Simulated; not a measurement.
# B2N3Ce3Ni2, PBE: a self-consistent calculation at fixed positions

Program: an electronic-structure code (development build), plane waves with its own PAW datasets. The cell matches entry 1510978 of the Crystallography Open Database, at 1.004 times its volume per atom.

## Input

Lengths are in Å, energies in eV and positions fractional. Keys for the starting density, mixing and convergence are left out.

```yaml
crystal:
  lattice:
    - [-1.79302404, 1.79302404, 10.15381148]
    - [1.79302404, -1.79302404, 10.15381148]
    - [1.79302404, 1.79302404, -10.15381148]
  atoms:
    - { symbol: B, position: [0.19767, 0.19767, 0.0] }
    - { symbol: B, position: [0.80233, 0.80233, 0.0] }
    - { symbol: "N", position: [0.11431, 0.11431, 0.0] }
    - { symbol: "N", position: [0.88569, 0.88569, 0.0] }
    - { symbol: Ce, position: [0.37306, 0.37306, 0.0] }
    - { symbol: Ce, position: [0.62694, 0.62694, 0.0] }
    - { symbol: "N", position: [0.5, 0.5, 0.0] }
    - { symbol: Ce, position: [0.0, 0.0, 0.0] }
    - { symbol: Ni, position: [0.25, 0.75, 0.5] }
    - { symbol: Ni, position: [0.75, 0.25, 0.5] }
kpoints:
  mp_grid: { grid: [5, 5, 7], shift: [0.0, 0.0, 0.0] }
magnetization:
  spin_polarized: true
scf:
  occupations: { method: fermi_dirac, width: 0.1004 }
hamiltonian:
  pseudopotentials: { kind: paw }
  xc: pbe
basis:
  ecutwfc: 420
```

## Result

- Free energy: -32880.6845 eV per cell, -3288.0684 eV per atom (its zero depends on the PAW datasets)
- Energy extrapolated to zero smearing: -32880.4818 eV per cell
- Valence electrons: 93
- k-points at the start of the run: 54
- Spin: collinear, with every site's spin moment under 0.01 μB

Electrons near each atom are the smooth valence density's integral over a sphere (radii in Å: B 1.15, N 1.02, Ce 1.40, Ni 1.38). The spheres may overlap, only waves up to 11 Å⁻¹ are summed, and the values aren't ionic charges.

| Atom | Electrons |
|---|---|
| B 1 | 3.08 |
| B 2 | 3.08 |
| N 3 | 4.91 |
| N 4 | 4.91 |
| Ce 5 | 9.45 |
| Ce 6 | 9.45 |
| N 7 | 4.77 |
| Ce 8 | 9.51 |
| Ni 9 | 18.24 |
| Ni 10 | 18.24 |

Long-wave Fourier components of the smooth valence density, as its integral over the cell times exp(-iG·r), in electrons:

| h k l | d, Å | Re | Im |
|---|---|---|---|
| 1 1 -1 | 10.154 | -22.9 | 0.00 |
| 2 2 -2 | 5.077 | 21.2 | 0.00 |
| 1 0 -1 | 3.531 | 0.67 | 0.00 |
| 0 1 0 | 3.531 | 0.67 | 0.00 |
| 0 1 -1 | 3.531 | 0.67 | 0.00 |
| 1 0 0 | 3.531 | 0.67 | 0.00 |
| 3 3 -3 | 3.385 | -20.3 | 0.00 |
| 2 1 -2 | 3.169 | 2.38 | 0.00 |
| 1 2 -2 | 3.169 | 2.38 | 0.00 |
| 1 2 -1 | 3.169 | 2.38 | 0.00 |
| 2 1 -1 | 3.169 | 2.38 | 0.00 |
| 3 2 -3 | 2.688 | 2.01 | 0.00 |
| 2 3 -3 | 2.688 | 2.01 | 0.00 |
| 2 3 -2 | 2.688 | 2.01 | 0.00 |

This state isn't known to be the ground state. An open f shell has many self-consistent states, and a run often ends in a higher one.
